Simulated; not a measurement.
# Br8Zn2, PBE: a self-consistent calculation at fixed positions

Program: an electronic-structure code (development build), plane waves with its own PAW datasets. The cell is a known structure type with other elements put in, then strained and with its atoms displaced. It was generated, and needn't be a real material.

## Input

Lengths are in Å, energies in eV and positions fractional. Keys for the starting density, mixing and convergence are left out.

```yaml
crystal:
  lattice:
    - [-4.498755, 4.377809, 3.999288]
    - [4.483995, -4.356992, 3.958845]
    - [4.377575, 4.235811, -3.975623]
  atoms:
    - { symbol: Br, position: [0.363278, 0.800461, 0.558366] }
    - { symbol: Br, position: [0.811604, 0.755759, 0.43612] }
    - { symbol: Br, position: [0.744236, 0.799489, 0.935069] }
    - { symbol: Br, position: [0.823353, 0.352067, 0.065905] }
    - { symbol: Br, position: [0.627558, 0.191556, 0.422654] }
    - { symbol: Br, position: [0.181385, 0.621838, 0.931428] }
    - { symbol: Br, position: [0.276277, 0.218031, 0.075821] }
    - { symbol: Br, position: [0.207944, 0.260177, 0.570993] }
    - { symbol: Zn, position: [0.853439, 0.13517, 0.749211] }
    - { symbol: Zn, position: [0.108399, 0.871334, 0.256065] }
kpoints:
  mp_grid: { grid: [3, 3, 3], shift: [0.5, 0.0, 0.5] }
magnetization:
  spin_polarized: false
scf:
  occupations: { method: fermi_dirac }
  lower_state_search: "off"
hamiltonian:
  pseudopotentials: { kind: paw }
  xc: pbe
basis:
  ecutwfc: 420
```

## Result

- Free energy: -28903.9508 eV per cell, -2890.3951 eV per atom (its zero depends on the PAW datasets)
- Energy extrapolated to zero smearing: -28903.6787 eV per cell
- Valence electrons: 80
- k-points at the start of the run: 14
- Spin: not polarised

Electrons near each atom are the smooth valence density's integral over a sphere (radii in Å: Br 1.40, Zn 1.40). The spheres may overlap, only waves up to 11 Å⁻¹ are summed, and the values aren't ionic charges.

| Atom | Electrons |
|---|---|
| Br 1 | 5.88 |
| Br 2 | 5.85 |
| Br 3 | 5.89 |
| Br 4 | 5.91 |
| Br 5 | 5.89 |
| Br 6 | 5.84 |
| Br 7 | 5.84 |
| Br 8 | 5.85 |
| Zn 9 | 10.77 |
| Zn 10 | 10.75 |

Long-wave Fourier components of the smooth valence density, as its integral over the cell times exp(-iG·r), in electrons:

| h k l | d, Å | Re | Im |
|---|---|---|---|
| 1 -1 0 | 6.262 | -1.24 | 0.62 |
| 0 0 1 | 6.091 | -0.50 | -0.63 |
| 1 0 -1 | 5.931 | 14.6 | 2.11 |
| 0 1 0 | 5.910 | 13.3 | -0.94 |
| 1 0 0 | 5.860 | 14.3 | 1.33 |
| 0 1 -1 | 5.829 | -15.5 | -0.23 |
| 1 -1 -1 | 4.429 | 23.8 | 3.49 |
| 1 -1 1 | 4.306 | -24.3 | -1.22 |
| 1 1 -1 | 3.979 | -2.14 | 0.35 |
| 2 -1 -1 | 3.571 | 2.04 | 3.59 |
| 1 -2 0 | 3.554 | -5.73 | -3.29 |
| 2 -1 0 | 3.522 | -6.55 | -3.24 |
| 1 -2 1 | 3.504 | -4.62 | -2.34 |
| 1 0 -2 | 3.500 | -3.24 | -2.06 |

This state isn't known to be the ground state.
